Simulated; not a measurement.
# Cu2O8Be4, PBE: a self-consistent calculation at fixed positions

Program: an electronic-structure code (development build), plane waves with its own PAW datasets. The cell is a known structure type with other elements put in, at an estimated volume. It was generated, and needn't be a real material.

## Input

Lengths are in Å, energies in eV and positions fractional. Keys for the starting density, mixing and convergence are left out.

```yaml
crystal:
  lattice:
    - [2.75116, 0.0, 0.0]
    - [0.0, 7.890532, 0.0]
    - [-0.205314, 0.0, 4.721435]
  atoms:
    - { symbol: Cu, position: [0.0, 0.0, 0.0] }
    - { symbol: Cu, position: [0.0, 0.5, 0.5] }
    - { symbol: O, position: [0.5671, 0.45, 0.268] }
    - { symbol: O, position: [0.4329, 0.95, 0.232] }
    - { symbol: O, position: [0.4329, 0.55, 0.732] }
    - { symbol: O, position: [0.5671, 0.05, 0.768] }
    - { symbol: Be, position: [0.5137, 0.1825, 0.423] }
    - { symbol: Be, position: [0.4863, 0.6825, 0.077] }
    - { symbol: Be, position: [0.4863, 0.8175, 0.577] }
    - { symbol: Be, position: [0.5137, 0.3175, 0.923] }
    - { symbol: O, position: [0.0073, 0.1881, 0.1283] }
    - { symbol: O, position: [0.9927, 0.6881, 0.3717] }
    - { symbol: O, position: [0.9927, 0.8119, 0.8717] }
    - { symbol: O, position: [0.0073, 0.3119, 0.6283] }
kpoints:
  mp_grid: { grid: [7, 3, 4], shift: [0.5, 0.5, 0.5] }
magnetization:
  spin_polarized: false
scf:
  occupations: { method: cold, width: 0.2232 }
  lower_state_search: "off"
hamiltonian:
  pseudopotentials: { kind: paw }
  xc: pbe
basis:
  ecutwfc: 420
```

## Result

- Free energy: -18149.5952 eV per cell, -1296.3997 eV per atom (its zero depends on the PAW datasets)
- Energy extrapolated to zero smearing: -18149.5875 eV per cell
- Valence electrons: 94
- k-points at the start of the run: 28
- Spin: not polarised

Electrons near each atom are the smooth valence density's integral over a sphere (radii in Å: Cu 1.40, O 0.95, Be 1.31). The spheres may overlap, only waves up to 11 Å⁻¹ are summed, and the values aren't ionic charges.

| Atom | Electrons |
|---|---|
| Cu 1 | 23.16 |
| Cu 2 | 23.16 |
| O 3 | 5.85 |
| O 4 | 5.85 |
| O 5 | 5.85 |
| O 6 | 5.85 |
| Be 7 | 2.24 |
| Be 8 | 2.24 |
| Be 9 | 2.24 |
| Be 10 | 2.24 |
| O 11 | 5.92 |
| O 12 | 5.92 |
| O 13 | 5.92 |
| O 14 | 5.92 |

Long-wave Fourier components of the smooth valence density, as its integral over the cell times exp(-iG·r), in electrons:

| h k l | d, Å | Re | Im |
|---|---|---|---|
| 0 1 1 | 4.051 | 38.3 | 0.00 |
| 0 1 -1 | 4.051 | 38.3 | 0.00 |
| 0 2 0 | 3.945 | 31.3 | 0.00 |
| 0 2 1 | 3.027 | 0.70 | 0.00 |
| 0 2 -1 | 3.027 | -0.70 | 0.00 |
| 1 0 0 | 2.749 | 27.5 | 0.00 |
| 1 1 0 | 2.596 | 1.45 | 0.00 |
| 1 -1 0 | 2.596 | -1.45 | 0.00 |
| 0 0 2 | 2.361 | 10.4 | 0.00 |
| 1 1 -1 | 2.315 | 33.3 | 0.00 |
| 1 -1 -1 | 2.315 | 33.3 | 0.00 |
| 0 3 1 | 2.298 | 17.0 | 0.00 |
| 0 3 -1 | 2.298 | 17.0 | 0.00 |
| 0 1 2 | 2.262 | -11.8 | 0.00 |

This state isn't known to be the ground state.
